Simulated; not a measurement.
# Pr3K3Te6, r2SCAN: a self-consistent calculation at fixed positions

Program: an electronic-structure code (development build), plane waves with its own PAW datasets. The cell is a slab in vacuum. It was generated, and needn't be a real material.

## Input

Lengths are in Å, energies in eV and positions fractional. Keys for the starting density, mixing and convergence are left out.

```yaml
crystal:
  lattice:
    - [4.655758, 0.0, 0.0]
    - [0.2926, 8.321666, 0.0]
    - [0.0, 0.0, 18.116586]
  atoms:
    - { symbol: Pr, position: [0.166814, 0.998853, 0.065543] }
    - { symbol: Pr, position: [0.613509, 0.189116, 0.241537] }
    - { symbol: Pr, position: [0.15715, 0.313208, 0.446748] }
    - { symbol: K, position: [0.67397, 0.527204, 0.039847] }
    - { symbol: K, position: [0.043844, 0.641937, 0.264406] }
    - { symbol: K, position: [0.620165, 0.817488, 0.442732] }
    - { symbol: Te, position: [0.67756, 0.90417, 0.138747] }
    - { symbol: Te, position: [0.169409, 0.987094, 0.363478] }
    - { symbol: Te, position: [0.648565, 0.131506, 0.55282] }
    - { symbol: Te, position: [0.161409, 0.336128, 0.143322] }
    - { symbol: Te, position: [0.602263, 0.42116, 0.364618] }
    - { symbol: Te, position: [0.199856, 0.545195, 0.554573] }
kpoints:
  mp_grid: { grid: [4, 2, 1], shift: [0.0, 0.0, 0.0] }
magnetization:
  spin_polarized: false
scf:
  occupations: { method: fermi_dirac }
  lower_state_search: standard
hamiltonian:
  pseudopotentials: { kind: paw }
  xc: r2scan
basis:
  ecutwfc: 500
```

## Result

- Free energy: -67449.0942 eV per cell, -5620.7578 eV per atom (its zero depends on the PAW datasets)
- Energy extrapolated to zero smearing: -67448.5294 eV per cell
- Valence electrons: 162
- k-points at the start of the run: 6
- Spin: not polarised

Electrons near each atom are the smooth valence density's integral over a sphere (radii in Å: Pr 1.40, K 1.40, Te 1.40). The spheres may overlap, only waves up to 11 Å⁻¹ are summed, and the values aren't ionic charges.

| Atom | Electrons |
|---|---|
| Pr 1 | 10.54 |
| Pr 2 | 10.40 |
| Pr 3 | 10.49 |
| K 4 | 7.82 |
| K 5 | 7.84 |
| K 6 | 7.90 |
| Te 7 | 14.39 |
| Te 8 | 14.21 |
| Te 9 | 14.01 |
| Te 10 | 14.26 |
| Te 11 | 14.38 |
| Te 12 | 14.10 |

Long-wave Fourier components of the smooth valence density, as its integral over the cell times exp(-iG·r), in electrons:

| h k l | d, Å | Re | Im |
|---|---|---|---|
| 0 0 1 | 18.117 | -31.0 | -73.4 |
| 0 0 2 | 9.058 | 23.9 | -18.3 |
| 0 1 0 | 8.322 | 3.73 | -22.8 |
| 0 1 1 | 7.562 | -0.14 | 3.17 |
| 0 1 -1 | 7.562 | 20.3 | 18.4 |
| 0 1 2 | 6.128 | -5.57 | -5.94 |
| 0 1 -2 | 6.128 | -0.75 | 5.28 |
| 0 0 3 | 6.039 | -15.9 | -17.5 |
| 0 1 3 | 4.888 | 0.18 | -2.74 |
| 0 1 -3 | 4.888 | -6.60 | 18.7 |
| 1 0 0 | 4.653 | -5.45 | -5.14 |
| 0 0 4 | 4.529 | -21.3 | -21.3 |
| 1 0 1 | 4.507 | 6.43 | 6.61 |
| 1 0 -1 | 4.507 | 6.85 | 6.34 |

This state isn't known to be the ground state.
